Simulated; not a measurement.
# Re2I2Na2, PBE: a self-consistent calculation at fixed positions

Program: an electronic-structure code (development build), plane waves with its own PAW datasets. The cell is a known structure type with other elements put in, then strained and with its atoms displaced. It was generated, and needn't be a real material.

## Input

Lengths are in Å, energies in eV and positions fractional. Keys for the starting density, mixing and convergence are left out.

```yaml
crystal:
  lattice:
    - [4.74723, -0.041678, -0.129268]
    - [-0.041678, 4.820675, 0.060328]
    - [-0.217505, 0.101507, 7.848937]
  atoms:
    - { symbol: Re, position: [0.95539, 0.437916, 0.172959] }
    - { symbol: Re, position: [0.540529, 0.000103, 0.79327] }
    - { symbol: I, position: [0.088899, 0.935257, 0.99464] }
    - { symbol: I, position: [0.487653, 0.455054, 0.950071] }
    - { symbol: Na, position: [0.972569, 0.584522, 0.655477] }
    - { symbol: Na, position: [0.53118, 0.051334, 0.368222] }
kpoints:
  mp_grid: { grid: [4, 4, 3], shift: [0.0, 0.0, 0.0] }
magnetization:
  spin_polarized: false
scf:
  occupations: { method: fermi_dirac }
  lower_state_search: "off"
hamiltonian:
  pseudopotentials: { kind: paw }
  xc: pbe
basis:
  ecutwfc: 420
```

## Result

- Free energy: -39724.8065 eV per cell, -6620.8011 eV per atom (its zero depends on the PAW datasets)
- Energy extrapolated to zero smearing: -39724.6644 eV per cell
- Valence electrons: 82
- k-points at the start of the run: 26
- Spin: not polarised

Electrons near each atom are the smooth valence density's integral over a sphere (radii in Å: Re 1.40, I 1.40, Na 1.40). The spheres may overlap, only waves up to 11 Å⁻¹ are summed, and the values aren't ionic charges.

| Atom | Electrons |
|---|---|
| Re 1 | 13.31 |
| Re 2 | 13.47 |
| I 3 | 15.11 |
| I 4 | 15.19 |
| Na 5 | 8.22 |
| Na 6 | 8.21 |

Long-wave Fourier components of the smooth valence density, as its integral over the cell times exp(-iG·r), in electrons:

| h k l | d, Å | Re | Im |
|---|---|---|---|
| 0 0 1 | 7.838 | 29.8 | 7.15 |
| 0 1 0 | 4.819 | 1.01 | -1.46 |
| 1 0 0 | 4.741 | -2.09 | 0.90 |
| 1 0 -1 | 4.159 | 0.99 | 4.25 |
| 0 1 1 | 4.151 | -10.4 | 4.64 |
| 0 1 -1 | 4.061 | 4.62 | -6.02 |
| 1 0 1 | 3.962 | 2.16 | -17.7 |
| 0 0 2 | 3.919 | 3.97 | 5.27 |
| 1 -1 0 | 3.408 | -13.3 | -13.5 |
| 1 1 0 | 3.352 | -7.41 | 4.67 |
| 1 -1 -1 | 3.192 | 14.2 | -10.2 |
| 1 1 -1 | 3.106 | 28.7 | -3.86 |
| 1 0 -2 | 3.105 | -0.44 | 19.5 |
| 0 1 2 | 3.078 | 4.25 | 19.8 |

This state isn't known to be the ground state.
